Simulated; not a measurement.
# Ru2Cu3PtB4, r2SCAN: a self-consistent calculation at fixed positions

Program: an electronic-structure code (development build), plane waves with its own PAW datasets. The cell is a crystal's, with a point defect. It was generated, and needn't be a real material.

## Input

Lengths are in Å, energies in eV and positions fractional. Keys for the starting density, mixing and convergence are left out.

```yaml
crystal:
  lattice:
    - [-0.081434, 4.72396, 3.285847]
    - [3.559584, -2.385181, 1.585595]
    - [3.580504, 2.338167, -1.699376]
  atoms:
    - { symbol: Ru, position: [0.998171, 0.98821, 0.996551] }
    - { symbol: Ru, position: [0.505228, 0.521186, 0.48806] }
    - { symbol: Cu, position: [0.263099, 0.965225, 0.428701] }
    - { symbol: Cu, position: [0.754196, 0.459737, 0.956027] }
    - { symbol: Cu, position: [0.290275, 0.552559, 0.044899] }
    - { symbol: Pt, position: [0.761597, 0.059332, 0.541302] }
    - { symbol: B, position: [0.404964, 0.1087, 0.91976] }
    - { symbol: B, position: [0.896439, 0.623546, 0.388249] }
    - { symbol: B, position: [0.090584, 0.405805, 0.594697] }
    - { symbol: B, position: [0.565701, 0.913341, 0.108954] }
kpoints:
  mp_grid: { grid: [4, 4, 4], shift: [0.0, 0.0, 0.5] }
magnetization:
  spin_polarized: false
scf:
  occupations: { method: cold, width: 0.0382 }
  lower_state_search: "off"
hamiltonian:
  pseudopotentials: { kind: paw }
  xc: r2scan
basis:
  ecutwfc: 500
```

## Result

- Free energy: -44835.0000 eV per cell, -4483.5000 eV per atom (its zero depends on the PAW datasets)
- Energy extrapolated to zero smearing: -44835.0001 eV per cell
- Valence electrons: 119
- k-points at the start of the run: 32
- Spin: not polarised

Electrons near each atom are the smooth valence density's integral over a sphere (radii in Å: Ru 1.40, Cu 1.40, Pt 1.40, B 1.15). The spheres may overlap, only waves up to 11 Å⁻¹ are summed, and the values aren't ionic charges.

| Atom | Electrons |
|---|---|
| Ru 1 | 15.49 |
| Ru 2 | 15.59 |
| Cu 3 | 18.75 |
| Cu 4 | 18.69 |
| Cu 5 | 18.72 |
| Pt 6 | 17.14 |
| B 7 | 3.00 |
| B 8 | 2.98 |
| B 9 | 2.79 |
| B 10 | 3.10 |

Long-wave Fourier components of the smooth valence density, as its integral over the cell times exp(-iG·r), in electrons:

| h k l | d, Å | Re | Im |
|---|---|---|---|
| 1 0 0 | 5.393 | -4.47 | -1.19 |
| 0 0 1 | 4.341 | 3.62 | -4.88 |
| 0 1 0 | 4.265 | -2.29 | 2.41 |
| 1 -1 0 | 3.963 | 6.58 | -2.08 |
| 1 0 1 | 3.916 | -1.57 | 5.03 |
| 0 1 1 | 3.568 | -19.7 | -1.46 |
| 1 -1 -1 | 3.023 | 2.74 | 1.17 |
| 1 0 -1 | 3.020 | 28.3 | -0.41 |
| 1 1 0 | 2.948 | 31.5 | -7.46 |
| 1 1 1 | 2.931 | 2.88 | 2.65 |
| 1 -1 1 | 2.840 | 0.73 | 1.29 |
| 0 1 -1 | 2.697 | -32.2 | 3.84 |
| 2 0 0 | 2.696 | -29.8 | 11.1 |
| 2 -1 0 | 2.662 | 5.17 | -4.53 |

This state isn't known to be the ground state.
